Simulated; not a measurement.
# Cr2O4, r2SCAN: a self-consistent calculation at fixed positions

Program: an electronic-structure code (development build), plane waves with its own PAW datasets. The cell is a known structure type with other elements put in, at an estimated volume. It was generated, and needn't be a real material.

## Input

Lengths are in Å, energies in eV and positions fractional. Keys for the starting density, mixing and convergence are left out.

```yaml
crystal:
  lattice:
    - [4.50155928, 0.0, 0.0]
    - [0.0, 4.50155928, 0.0]
    - [0.0, 0.0, 2.95910754]
  atoms:
    - { symbol: Cr, position: [0.0, 0.0, 0.0], spin: 2.0 }
    - { symbol: Cr, position: [0.5, 0.5, 0.5], spin: 2.0 }
    - { symbol: O, position: [0.304, 0.304, 0.0] }
    - { symbol: O, position: [0.696, 0.696, 0.0] }
    - { symbol: O, position: [0.804, 0.196, 0.5] }
    - { symbol: O, position: [0.196, 0.804, 0.5] }
kpoints:
  mp_grid: { grid: [4, 4, 6], shift: [0.0, 0.0, 0.5] }
magnetization:
  spin_polarized: true
scf:
  occupations: { method: fermi_dirac }
hamiltonian:
  pseudopotentials: { kind: paw }
  xc: r2scan
basis:
  ecutwfc: 500
```

## Result

- Free energy: -9042.3400 eV per cell, -1507.0567 eV per atom (its zero depends on the PAW datasets)
- Energy extrapolated to zero smearing: -9042.3187 eV per cell
- Valence electrons: 52
- k-points at the start of the run: 18
- Spin: collinear
- Total spin moment of the cell: about 4.0 μB

Electrons near each atom are the smooth valence density's integral over a sphere (radii in Å: Cr 1.40, O 0.95). The spheres may overlap, only waves up to 11 Å⁻¹ are summed, and the values aren't ionic charges. The spin moments are the program's own, from other spheres that don't overlap.

| Atom | Electrons | Spin moment, μB |
|---|---|---|
| Cr 1 | 14.33 | 1.92 |
| Cr 2 | 14.33 | 1.92 |
| O 3 | 5.73 | -0.15 |
| O 4 | 5.73 | -0.15 |
| O 5 | 5.73 | -0.15 |
| O 6 | 5.73 | -0.15 |

Long-wave Fourier components of the smooth valence density, as its integral over the cell times exp(-iG·r), in electrons:

| h k l | d, Å | Re | Im |
|---|---|---|---|
| 1 1 0 | 3.183 | 21.0 | 0.00 |
| 1 -1 0 | 3.183 | 21.0 | 0.00 |
| 0 1 1 | 2.473 | 10.8 | 0.00 |
| 0 1 -1 | 2.473 | 10.8 | 0.00 |
| 1 0 1 | 2.473 | 10.8 | 0.00 |
| 1 0 -1 | 2.473 | 10.8 | 0.00 |
| 0 2 0 | 2.251 | 3.94 | 0.00 |
| 2 0 0 | 2.251 | 3.94 | 0.00 |
| 1 1 1 | 2.167 | -11.9 | 0.00 |
| 1 1 -1 | 2.167 | -11.9 | 0.00 |
| 1 -1 1 | 2.167 | 11.9 | 0.00 |
| 1 -1 -1 | 2.167 | 11.9 | 0.00 |
| 1 2 0 | 2.013 | 7.27 | 0.00 |
| 1 -2 0 | 2.013 | -7.27 | 0.00 |

This state isn't known to be the ground state.
